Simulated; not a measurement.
# Cd3Y3Ga3, PBE with spin-orbit coupling: a self-consistent calculation at fixed positions

Program: an electronic-structure code (development build), plane waves with its own PAW datasets. The cell is a known structure type with other elements put in, then strained and with its atoms displaced. It was generated, and needn't be a real material.

## Input

Lengths are in Å, energies in eV and positions fractional. Keys for the starting density, mixing and convergence are left out.

```yaml
crystal:
  lattice:
    - [3.895266, 6.743952, 0.002287]
    - [-3.872291, 6.730687, -0.018585]
    - [0.010603, -0.00478, 3.939635]
  atoms:
    - { symbol: Cd, position: [0.337538, 0.320495, 0.994978] }
    - { symbol: Cd, position: [0.663765, 0.662241, 0.010568] }
    - { symbol: "Y", position: [0.582683, 0.416698, 0.52093] }
    - { symbol: "Y", position: [0.412683, 0.997153, 0.500227] }
    - { symbol: "Y", position: [0.998375, 0.575768, 0.512698] }
    - { symbol: Cd, position: [0.980238, 0.008749, 0.480175] }
    - { symbol: Ga, position: [0.248213, 0.750231, 0.965651] }
    - { symbol: Ga, position: [0.737896, 0.988457, 0.968503] }
    - { symbol: Ga, position: [0.985024, 0.248526, 0.986786] }
kpoints:
  mp_grid: { grid: [3, 3, 5], shift: [0.0, 0.5, 0.5] }
magnetization:
  noncollinear: true
  spin_orbit: true
scf:
  occupations: { method: fermi_dirac, width: 0.0568 }
hamiltonian:
  pseudopotentials: { kind: paw_fr }
  xc: pbe
basis:
  ecutwfc: 420
```

## Result

- Free energy: -47671.7632 eV per cell, -5296.8626 eV per atom (its zero depends on the PAW datasets)
- Energy extrapolated to zero smearing: -47671.7392 eV per cell
- Valence electrons: 132
- k-points at the start of the run: 23
- Spin: spinor wavefunctions, with every site's spin moment under 0.01 μB

Electrons near each atom are the smooth valence density's integral over a sphere (radii in Å: Cd 1.40, Y 1.40, Ga 1.40). The spheres may overlap, only waves up to 11 Å⁻¹ are summed, and the values aren't ionic charges.

| Atom | Electrons |
|---|---|
| Cd 1 | 18.93 |
| Cd 2 | 18.93 |
| Y 3 | 8.84 |
| Y 4 | 8.84 |
| Y 5 | 8.81 |
| Cd 6 | 18.86 |
| Ga 7 | 11.87 |
| Ga 8 | 11.93 |
| Ga 9 | 11.93 |

Long-wave Fourier components of the smooth valence density, as its integral over the cell times exp(-iG·r), in electrons:

| h k l | d, Å | Re | Im |
|---|---|---|---|
| 1 0 0 | 6.739 | 3.60 | 3.29 |
| 1 1 0 | 6.737 | 4.44 | -0.38 |
| 0 1 0 | 6.720 | 5.91 | -1.31 |
| 0 0 1 | 3.940 | 25.9 | 4.11 |
| 2 1 0 | 3.894 | 29.8 | -5.90 |
| 1 -1 0 | 3.884 | 26.9 | 9.03 |
| 1 2 0 | 3.882 | 26.6 | 10.1 |
| 0 1 -1 | 3.407 | -14.1 | 1.33 |
| 1 0 1 | 3.406 | -14.9 | -1.82 |
| 1 1 -1 | 3.405 | -13.1 | -1.93 |
| 1 1 1 | 3.397 | -17.9 | -0.71 |
| 1 0 -1 | 3.396 | -17.2 | 0.35 |
| 0 1 1 | 3.390 | -14.3 | -0.05 |
| 2 0 0 | 3.370 | 2.46 | 4.09 |

This state isn't known to be the ground state.
